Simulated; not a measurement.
# Sr2MoMgO6, PBE: a self-consistent calculation at fixed positions

Program: an electronic-structure code (development build), plane waves with its own PAW datasets. The cell matches entry 4001304 of the Crystallography Open Database, at 1.037 times its volume per atom.

## Input

Lengths are in Å, energies in eV and positions fractional. Keys for the starting density, mixing and convergence are left out.

```yaml
crystal:
  lattice:
    - [-0.001478, 5.638166, 0.0]
    - [5.63682, 0.0, 0.0]
    - [2.81837, 2.81754, -4.010237]
  atoms:
    - { symbol: Sr, position: [0.25154, 0.7515, 0.4998] }
    - { symbol: Sr, position: [0.74846, 0.2485, 0.5002] }
    - { symbol: Mo, position: [0.0, 0.0, 0.0] }
    - { symbol: Mg, position: [0.5, 0.5, 0.0] }
    - { symbol: O, position: [0.23148, 0.2408, 0.50606] }
    - { symbol: O, position: [0.76852, 0.7592, 0.49394] }
    - { symbol: O, position: [0.2188, 0.25862, 0.01536] }
    - { symbol: O, position: [0.7812, 0.74138, 0.98464] }
    - { symbol: O, position: [0.26686, 0.77728, 0.0164] }
    - { symbol: O, position: [0.73314, 0.22272, 0.9836] }
kpoints:
  mp_grid: { grid: [4, 4, 5], shift: [0.5, 0.5, 0.5] }
magnetization:
  spin_polarized: false
scf:
  occupations: { method: fermi_dirac }
  lower_state_search: "off"
hamiltonian:
  pseudopotentials: { kind: paw }
  xc: pbe
basis:
  ecutwfc: 420
```

## Result

- Free energy: -17384.0241 eV per cell, -1738.4024 eV per atom (its zero depends on the PAW datasets)
- Energy extrapolated to zero smearing: -17384.0241 eV per cell
- Valence electrons: 80
- k-points at the start of the run: 40
- Spin: not polarised

Electrons near each atom are the smooth valence density's integral over a sphere (radii in Å: Sr 1.40, Mo 1.40, Mg 1.40, O 0.95). The spheres may overlap, only waves up to 11 Å⁻¹ are summed, and the values aren't ionic charges.

| Atom | Electrons |
|---|---|
| Sr 1 | 8.02 |
| Sr 2 | 8.02 |
| Mo 3 | 13.30 |
| Mg 4 | 9.93 |
| O 5 | 5.70 |
| O 6 | 5.70 |
| O 7 | 5.70 |
| O 8 | 5.70 |
| O 9 | 5.70 |
| O 10 | 5.70 |

Long-wave Fourier components of the smooth valence density, as the integral over the cell of the density times exp(-iG·r), in electrons:

| h k l | d, Å | Re | Im |
|---|---|---|---|
| 1 0 0 | 4.613 | 4.08 | 0.00 |
| 0 1 1 | 4.612 | 2.96 | 0.00 |
| 1 0 1 | 4.612 | 0.05 | 0.00 |
| 0 1 0 | 4.611 | 4.00 | 0.00 |
| 0 0 1 | 4.010 | 15.4 | 0.00 |
| 1 -1 0 | 3.987 | 15.2 | 0.00 |
| 1 1 1 | 3.986 | 14.7 | 0.00 |
| 1 -1 -1 | 2.828 | 13.5 | 0.00 |
| 1 1 0 | 2.827 | 13.7 | 0.00 |
| 1 -1 1 | 2.827 | 13.8 | 0.00 |
| 1 1 2 | 2.827 | 12.9 | 0.00 |
| 2 0 1 | 2.819 | 14.5 | 0.00 |
| 0 2 1 | 2.818 | 14.8 | 0.00 |
| 1 0 -1 | 2.416 | 0.42 | 0.00 |

This state isn't known to be the ground state.
